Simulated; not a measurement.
# Nb2O6Ca2, PBE +U: a self-consistent calculation at fixed positions

Program: an electronic-structure code (development build), plane waves with its own PAW datasets. The cell is a known structure type with other elements put in, at an estimated volume. It was generated, and needn't be a real material.

## Input

Lengths are in Å, energies in eV and positions fractional. Keys for the starting density, mixing and convergence are left out.

```yaml
crystal:
  lattice:
    - [4.13224017, 0.0, 0.0]
    - [0.0, 4.13224017, 0.0]
    - [0.0, 0.0, 8.26448034]
  atoms:
    - { symbol: Nb, position: [0.0, 0.0, 0.0], spin: 1.0 }
    - { symbol: Nb, position: [0.0, 0.0, 0.5], spin: 1.0 }
    - { symbol: O, position: [0.5, 0.0, 0.0] }
    - { symbol: O, position: [0.5, 0.0, 0.5] }
    - { symbol: O, position: [0.0, 0.5, 0.0] }
    - { symbol: O, position: [0.0, 0.5, 0.5] }
    - { symbol: O, position: [0.0, 0.0, 0.25] }
    - { symbol: O, position: [0.0, 0.0, 0.75] }
    - { symbol: Ca, position: [0.5, 0.5, 0.25] }
    - { symbol: Ca, position: [0.5, 0.5, 0.75] }
kpoints:
  mp_grid: { grid: [4, 4, 2], shift: [0.0, 0.0, 0.0] }
magnetization:
  spin_polarized: true
scf:
  occupations: { method: fermi_dirac }
hamiltonian:
  pseudopotentials: { kind: paw }
  xc: pbe
  hubbard:
    projectors: all-electron-ortho-atomic
    sites: [{ species: Nb, l: d, u_eff: 1.92 }]
basis:
  ecutwfc: 420
```

## Result

- Free energy: -16150.4395 eV per cell, -1615.0440 eV per atom (its zero depends on the PAW datasets)
- Energy extrapolated to zero smearing: -16150.3919 eV per cell
- Valence electrons: 82
- k-points at the start of the run: 12
- Spin: collinear
- Total spin moment of the cell: about 1.3 μB

Electrons near each atom are the smooth valence density's integral over a sphere (radii in Å: Nb 1.40, O 0.95, Ca 1.40). The spheres may overlap, only waves up to 11 Å⁻¹ are summed, and the values aren't ionic charges. The spin moments are the program's own, from other spheres that don't overlap.

| Atom | Electrons | Spin moment, μB |
|---|---|---|
| Nb 1 | 11.68 | 0.32 |
| Nb 2 | 11.68 | 0.32 |
| O 3 | 5.70 | 0.00 |
| O 4 | 5.70 | 0.00 |
| O 5 | 5.70 | 0.00 |
| O 6 | 5.70 | 0.00 |
| O 7 | 5.70 | 0.00 |
| O 8 | 5.70 | 0.00 |
| Ca 9 | 8.23 | 0.01 |
| Ca 10 | 8.23 | 0.01 |

Long-wave Fourier components of the smooth valence density, as the integral over the cell of the density times exp(-iG·r), in electrons:

| h k l | d, Å | Re | Im |
|---|---|---|---|
| 0 0 2 | 4.132 | 14.3 | 0.00 |
| 0 1 0 | 4.132 | 14.3 | 0.00 |
| 1 0 0 | 4.132 | 14.3 | 0.00 |
| 0 1 2 | 2.922 | 14.9 | 0.00 |
| 0 1 -2 | 2.922 | 14.9 | 0.00 |
| 1 0 2 | 2.922 | 14.9 | 0.00 |
| 1 0 -2 | 2.922 | 14.9 | 0.00 |
| 1 1 0 | 2.922 | 14.9 | 0.00 |
| 1 -1 0 | 2.922 | 14.9 | 0.00 |
| 1 1 2 | 2.386 | -21.4 | 0.00 |
| 1 1 -2 | 2.386 | -21.4 | 0.00 |
| 1 -1 2 | 2.386 | -21.4 | 0.00 |
| 1 -1 -2 | 2.386 | -21.4 | 0.00 |
| 0 0 4 | 2.066 | 34.4 | 0.00 |

This state isn't known to be the ground state.
